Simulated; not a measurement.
# Rh6CaGa4, r2SCAN with spin-orbit coupling: a self-consistent calculation at fixed positions

Program: an electronic-structure code (development build), plane waves with its own PAW datasets. The cell is a known structure type with other elements put in, at an estimated volume. It was generated, and needn't be a real material.

## Input

Lengths are in Å, energies in eV and positions fractional. Keys for the starting density, mixing and convergence are left out.

```yaml
crystal:
  lattice:
    - [6.993622, 0.0, 0.0]
    - [-3.496811, 6.056655, 0.0]
    - [0.0, 0.0, 3.646862]
  atoms:
    - { symbol: Rh, position: [0.535, 0.465, 0.0] }
    - { symbol: Rh, position: [0.93, 0.465, 0.0] }
    - { symbol: Rh, position: [0.535, 0.07, 0.0] }
    - { symbol: Ca, position: [0.0, 0.0, 0.0] }
    - { symbol: Ga, position: [0.812, 0.188, 0.5] }
    - { symbol: Ga, position: [0.376, 0.188, 0.5] }
    - { symbol: Ga, position: [0.812, 0.624, 0.5] }
    - { symbol: Ga, position: [0.3333, 0.6667, 0.0] }
    - { symbol: Rh, position: [0.2002, 0.7998, 0.5] }
    - { symbol: Rh, position: [0.5996, 0.7998, 0.5] }
    - { symbol: Rh, position: [0.2002, 0.4004, 0.5] }
kpoints:
  mp_grid: { grid: [3, 3, 5], shift: [0.0, 0.0, 0.5] }
magnetization:
  noncollinear: true
  spin_orbit: true
scf:
  occupations: { method: fermi_dirac }
hamiltonian:
  pseudopotentials: { kind: paw_fr }
  xc: r2scan
basis:
  ecutwfc: 500
```

## Result

- Free energy: -55427.8533 eV per cell, -5038.8958 eV per atom (its zero depends on the PAW datasets)
- Energy extrapolated to zero smearing: -55427.7673 eV per cell
- Valence electrons: 164
- k-points at the start of the run: 12
- Spin: spinor wavefunctions, with every site's spin moment under 0.01 μB

Electrons near each atom are the smooth valence density's integral over a sphere (radii in Å: Rh 1.40, Ca 1.40, Ga 1.40). The spheres may overlap, only waves up to 11 Å⁻¹ are summed, and the values aren't ionic charges.

| Atom | Electrons |
|---|---|
| Rh 1 | 16.60 |
| Rh 2 | 16.60 |
| Rh 3 | 16.60 |
| Ca 4 | 8.66 |
| Ga 5 | 12.82 |
| Ga 6 | 12.82 |
| Ga 7 | 12.82 |
| Ga 8 | 13.13 |
| Rh 9 | 16.66 |
| Rh 10 | 16.66 |
| Rh 11 | 16.66 |

Long-wave Fourier components of the smooth valence density, as its integral over the cell times exp(-iG·r), in electrons:

| h k l | d, Å | Re | Im |
|---|---|---|---|
| 0 1 0 | 6.057 | -15.6 | 3.56 |
| 1 0 0 | 6.057 | -15.6 | -3.56 |
| 1 -1 0 | 6.057 | -15.6 | 3.56 |
| 0 0 1 | 3.647 | -13.6 | 0.00 |
| 1 1 0 | 3.497 | -6.52 | 0.00 |
| 1 -2 0 | 3.497 | -6.52 | 0.01 |
| 2 -1 0 | 3.497 | -6.52 | 0.01 |
| 0 1 1 | 3.124 | -8.82 | -5.45 |
| 0 1 -1 | 3.124 | -8.82 | -5.45 |
| 1 0 1 | 3.124 | -8.82 | 5.45 |
| 1 0 -1 | 3.124 | -8.82 | 5.45 |
| 1 -1 1 | 3.124 | -8.82 | -5.45 |
| 1 -1 -1 | 3.124 | -8.82 | -5.45 |
| 0 2 0 | 3.028 | 0.44 | -6.02 |

This state isn't known to be the ground state.
